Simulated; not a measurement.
# Sr4Bi8, PBE: a self-consistent calculation at fixed positions

Program: an electronic-structure code (development build), plane waves with its own PAW datasets. The cell is a known structure type with other elements put in, then strained and with its atoms displaced. It was generated, and needn't be a real material.

## Input

Lengths are in Å, energies in eV and positions fractional. Keys for the starting density, mixing and convergence are left out.

```yaml
crystal:
  lattice:
    - [8.034989, 0.00488, -0.001853]
    - [0.002959, 4.845743, -0.004425]
    - [-0.002127, -0.008379, 9.188818]
  atoms:
    - { symbol: Sr, position: [0.274692, 0.250883, 0.907109] }
    - { symbol: Sr, position: [0.219958, 0.760396, 0.339954] }
    - { symbol: Sr, position: [0.758481, 0.277334, 0.596825] }
    - { symbol: Sr, position: [0.726021, 0.696032, 0.130429] }
    - { symbol: Bi, position: [0.66991, 0.167616, 0.913517] }
    - { symbol: Bi, position: [0.846997, 0.717538, 0.425734] }
    - { symbol: Bi, position: [0.151412, 0.235237, 0.608749] }
    - { symbol: Bi, position: [0.351221, 0.728582, 0.061287] }
    - { symbol: Bi, position: [0.066152, 0.21424, 0.12302] }
    - { symbol: Bi, position: [0.474208, 0.719204, 0.672089] }
    - { symbol: Bi, position: [0.53698, 0.222508, 0.334473] }
    - { symbol: Bi, position: [0.953627, 0.801363, 0.873626] }
kpoints:
  mp_grid: { grid: [3, 4, 2], shift: [0.5, 0.0, 0.0] }
magnetization:
  spin_polarized: false
scf:
  occupations: { method: fermi_dirac }
  lower_state_search: "off"
hamiltonian:
  pseudopotentials: { kind: paw }
  xc: pbe
basis:
  ecutwfc: 420
```

## Result

- Free energy: -113346.8680 eV per cell, -9445.5723 eV per atom (its zero depends on the PAW datasets)
- Energy extrapolated to zero smearing: -113346.7399 eV per cell
- Valence electrons: 160
- k-points at the start of the run: 14
- Spin: not polarised

Electrons near each atom are the smooth valence density's integral over a sphere (radii in Å: Sr 1.40, Bi 1.40). The spheres may overlap, only waves up to 11 Å⁻¹ are summed, and the values aren't ionic charges.

| Atom | Electrons |
|---|---|
| Sr 1 | 8.47 |
| Sr 2 | 8.20 |
| Sr 3 | 8.30 |
| Sr 4 | 8.26 |
| Bi 5 | 12.99 |
| Bi 6 | 13.03 |
| Bi 7 | 12.87 |
| Bi 8 | 13.10 |
| Bi 9 | 13.00 |
| Bi 10 | 12.77 |
| Bi 11 | 12.86 |
| Bi 12 | 12.88 |

Long-wave Fourier components of the smooth valence density, as its integral over the cell times exp(-iG·r), in electrons:

| h k l | d, Å | Re | Im |
|---|---|---|---|
| 0 0 1 | 9.189 | 9.12 | 0.87 |
| 1 0 0 | 8.035 | -0.70 | 0.56 |
| 1 0 -1 | 6.050 | 2.67 | -6.80 |
| 1 0 1 | 6.047 | 0.24 | -6.04 |
| 0 1 0 | 4.846 | 5.70 | 0.42 |
| 0 0 2 | 4.594 | 12.2 | -0.15 |
| 0 1 -1 | 4.290 | 3.02 | -1.42 |
| 0 1 1 | 4.283 | 12.3 | 4.10 |
| 1 1 0 | 4.152 | 0.28 | -0.64 |
| 1 -1 0 | 4.147 | 6.89 | 1.22 |
| 2 0 0 | 4.018 | -4.79 | -3.74 |
| 1 0 -2 | 3.989 | 23.9 | 3.40 |
| 1 0 2 | 3.988 | -8.22 | 2.77 |
| 1 1 -1 | 3.786 | 5.63 | 1.47 |

This state isn't known to be the ground state.
